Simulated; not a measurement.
# Ag2Gd2, PBE +U: a self-consistent calculation at fixed positions

Program: an electronic-structure code (development build), plane waves with its own PAW datasets. The cell matches entry 1509360 of the Crystallography Open Database, at 1.000 times its volume per atom.

## Input

Lengths are in Å, energies in eV and positions fractional. Keys for the starting density, mixing and convergence are left out.

```yaml
crystal:
  lattice:
    - [3.64040311, 0.0, 0.0]
    - [0.0, 7.28080622, 0.0]
    - [0.0, 0.0, 3.64040311]
  atoms:
    - { symbol: Ag, position: [0.0, 0.0, 0.0] }
    - { symbol: Ag, position: [0.0, 0.5, 0.0] }
    - { symbol: Gd, position: [0.5, 0.25, 0.5] }
    - { symbol: Gd, position: [0.5, 0.75, 0.5] }
kpoints:
  mp_grid: { grid: [5, 3, 5], shift: [0.5, 0.5, 0.5] }
magnetization:
  spin_polarized: true
scf:
  occupations: { method: fermi_dirac, width: 0.0634 }
hamiltonian:
  pseudopotentials: { kind: paw }
  xc: pbe
  hubbard:
    projectors: all-electron-ortho-atomic
    sites: [{ species: Gd, l: f, u_eff: 2.75 }]
basis:
  ecutwfc: 420
```

## Result

- Free energy: -33846.5528 eV per cell, -8461.6382 eV per atom (its zero depends on the PAW datasets)
- Energy extrapolated to zero smearing: -33846.5277 eV per cell
- Valence electrons: 74
- k-points at the start of the run: 12
- Spin: collinear
- Total spin moment of the cell: about 15.5 μB

Electrons near each atom are the smooth valence density's integral over a sphere (radii in Å: Ag 1.40, Gd 1.40). The spheres may overlap, only waves up to 11 Å⁻¹ are summed, and the values aren't ionic charges. The spin moments are the program's own, from other spheres that don't overlap.

| Atom | Electrons | Spin moment, μB |
|---|---|---|
| Ag 1 | 18.12 | 0.08 |
| Ag 2 | 18.12 | 0.08 |
| Gd 3 | 15.69 | 7.31 |
| Gd 4 | 15.69 | 7.31 |

Long-wave Fourier components of the smooth valence density, as its integral over the cell times exp(-iG·r), in electrons:

| h k l | d, Å | Re | Im |
|---|---|---|---|
| 0 0 1 | 3.640 | 4.56 | 0.00 |
| 0 2 0 | 3.640 | 4.53 | 0.00 |
| 1 0 0 | 3.640 | 4.56 | 0.00 |
| 0 2 1 | 2.574 | 40.1 | 0.00 |
| 0 2 -1 | 2.574 | 40.1 | 0.00 |
| 1 0 1 | 2.574 | 40.1 | 0.00 |
| 1 0 -1 | 2.574 | 40.1 | 0.00 |
| 1 2 0 | 2.574 | 40.1 | 0.00 |
| 1 -2 0 | 2.574 | 40.1 | 0.00 |
| 1 2 1 | 2.102 | 3.59 | 0.00 |
| 1 2 -1 | 2.102 | 3.59 | 0.00 |
| 1 -2 1 | 2.102 | 3.59 | 0.00 |
| 1 -2 -1 | 2.102 | 3.59 | 0.00 |
| 0 0 2 | 1.820 | 25.6 | 0.00 |

This state isn't known to be the ground state.
